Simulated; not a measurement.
# SiFe2V, PBE: a self-consistent calculation at fixed positions

Program: an electronic-structure code (development build), plane waves with its own PAW datasets. The cell is strained, with displaced atoms. It was generated, and needn't be a real material.

## Input

Lengths are in Å, energies in eV and positions fractional. Keys for the starting density, mixing and convergence are left out.

```yaml
crystal:
  lattice:
    - [0.016884, 2.701936, 2.772984]
    - [2.851777, -0.12004, 2.909909]
    - [2.77562, 2.762703, -0.043883]
  atoms:
    - { symbol: Si, position: [0.502955, 0.504802, 0.502712] }
    - { symbol: Fe, position: [0.23194, 0.250443, 0.252322] }
    - { symbol: Fe, position: [0.737743, 0.737647, 0.748341] }
    - { symbol: V, position: [0.015597, 0.977828, 0.993067] }
kpoints:
  mp_grid: { grid: [6, 5, 6], shift: [0.0, 0.5, 0.0] }
magnetization:
  spin_polarized: false
scf:
  occupations: { method: fermi_dirac }
  lower_state_search: "off"
hamiltonian:
  pseudopotentials: { kind: paw }
  xc: pbe
basis:
  ecutwfc: 420
```

## Result

- Free energy: -12510.9464 eV per cell, -3127.7366 eV per atom (its zero depends on the PAW datasets)
- Energy extrapolated to zero smearing: -12510.8619 eV per cell
- Valence electrons: 49
- k-points at the start of the run: 92
- Spin: not polarised

Electrons near each atom are the smooth valence density's integral over a sphere (radii in Å: Si 1.40, Fe 1.40, V 1.40). The spheres may overlap, only waves up to 11 Å⁻¹ are summed, and the values aren't ionic charges.

| Atom | Electrons |
|---|---|
| Si 1 | 4.00 |
| Fe 2 | 16.36 |
| Fe 3 | 16.40 |
| V 4 | 12.77 |

Long-wave Fourier components of the smooth valence density, as the integral over the cell of the density times exp(-iG·r), in electrons:

| h k l | d, Å | Re | Im |
|---|---|---|---|
| 0 1 0 | 3.383 | 6.51 | 1.28 |
| 0 0 1 | 3.264 | 7.19 | 0.42 |
| 1 1 1 | 3.197 | 8.25 | 0.95 |
| 1 0 0 | 3.174 | 7.83 | -0.79 |
| 1 1 0 | 2.858 | -13.2 | -2.71 |
| 0 1 1 | 2.804 | -13.4 | 0.63 |
| 1 0 1 | 2.788 | -13.2 | -2.55 |
| 0 1 -1 | 2.062 | 23.2 | 1.24 |
| 1 2 1 | 2.034 | 22.4 | 4.11 |
| 1 -1 0 | 1.996 | 22.1 | -0.35 |
| 1 0 -1 | 1.970 | 21.8 | 0.82 |
| 1 1 2 | 1.958 | 21.6 | 2.80 |
| 2 1 1 | 1.935 | 21.1 | 3.55 |
| 1 2 0 | 1.767 | 5.76 | 1.01 |

This state isn't known to be the ground state. Spin polarisation was switched off, and a magnetic state may lie much lower.
